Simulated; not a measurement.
# Te6Ni3, r2SCAN: a self-consistent calculation at fixed positions

Program: an electronic-structure code (development build), plane waves with its own PAW datasets. The cell is a known structure type with other elements put in, then strained and with its atoms displaced. It was generated, and needn't be a real material.

## Input

Lengths are in Å, energies in eV and positions fractional. Keys for the starting density, mixing and convergence are left out.

```yaml
crystal:
  lattice:
    - [0.053065, 3.992127, 0.030332]
    - [10.51484, -1.864436, -0.218381]
    - [0.152309, -0.039784, -5.334416]
  atoms:
    - { symbol: Te, position: [0.463645, 0.914274, 0.224577] }
    - { symbol: Te, position: [0.545631, 0.082905, 0.777482] }
    - { symbol: Te, position: [0.872699, 0.748611, 0.718932] }
    - { symbol: Te, position: [0.122555, 0.24728, 0.299319] }
    - { symbol: Te, position: [0.793165, 0.5584, 0.241885] }
    - { symbol: Te, position: [0.239288, 0.441308, 0.754166] }
    - { symbol: Ni, position: [0.385263, 0.682546, 0.018294] }
    - { symbol: Ni, position: [0.646214, 0.315151, 0.00017] }
    - { symbol: Ni, position: [0.974927, 0.997913, 0.517522] }
kpoints:
  mp_grid: { grid: [5, 2, 4], shift: [0.0, 0.5, 0.5] }
magnetization:
  spin_polarized: false
scf:
  occupations: { method: fermi_dirac }
  lower_state_search: "off"
hamiltonian:
  pseudopotentials: { kind: paw }
  xc: r2scan
basis:
  ecutwfc: 500
```

## Result

- Free energy: -59505.6882 eV per cell, -6611.7431 eV per atom (its zero depends on the PAW datasets)
- Energy extrapolated to zero smearing: -59505.5980 eV per cell
- Valence electrons: 150
- k-points at the start of the run: 20
- Spin: not polarised

Electrons near each atom are the smooth valence density's integral over a sphere (radii in Å: Te 1.40, Ni 1.38). The spheres may overlap, only waves up to 11 Å⁻¹ are summed, and the values aren't ionic charges.

| Atom | Electrons |
|---|---|
| Te 1 | 14.05 |
| Te 2 | 14.07 |
| Te 3 | 14.05 |
| Te 4 | 14.05 |
| Te 5 | 14.01 |
| Te 6 | 13.98 |
| Ni 7 | 17.58 |
| Ni 8 | 17.49 |
| Ni 9 | 17.53 |

Long-wave Fourier components of the smooth valence density, as its integral over the cell times exp(-iG·r), in electrons:

| h k l | d, Å | Re | Im |
|---|---|---|---|
| 0 1 0 | 10.528 | 1.32 | 0.34 |
| 0 0 1 | 5.330 | 15.1 | 0.27 |
| 0 2 0 | 5.264 | 0.35 | -0.30 |
| 0 1 1 | 4.850 | -27.3 | 3.35 |
| 0 1 -1 | 4.666 | -24.8 | -1.22 |
| 1 0 0 | 3.940 | -7.67 | 4.92 |
| 1 -1 0 | 3.902 | 1.96 | 3.84 |
| 0 2 1 | 3.839 | -24.3 | 2.07 |
| 0 2 -1 | 3.659 | -29.4 | -3.46 |
| 0 3 0 | 3.510 | 32.1 | 1.13 |
| 1 1 0 | 3.509 | 1.27 | 0.93 |
| 1 -2 0 | 3.431 | 2.94 | 0.62 |
| 1 -1 -1 | 3.186 | -31.8 | -5.91 |
| 1 0 -1 | 3.179 | -38.8 | -0.12 |

This state isn't known to be the ground state.
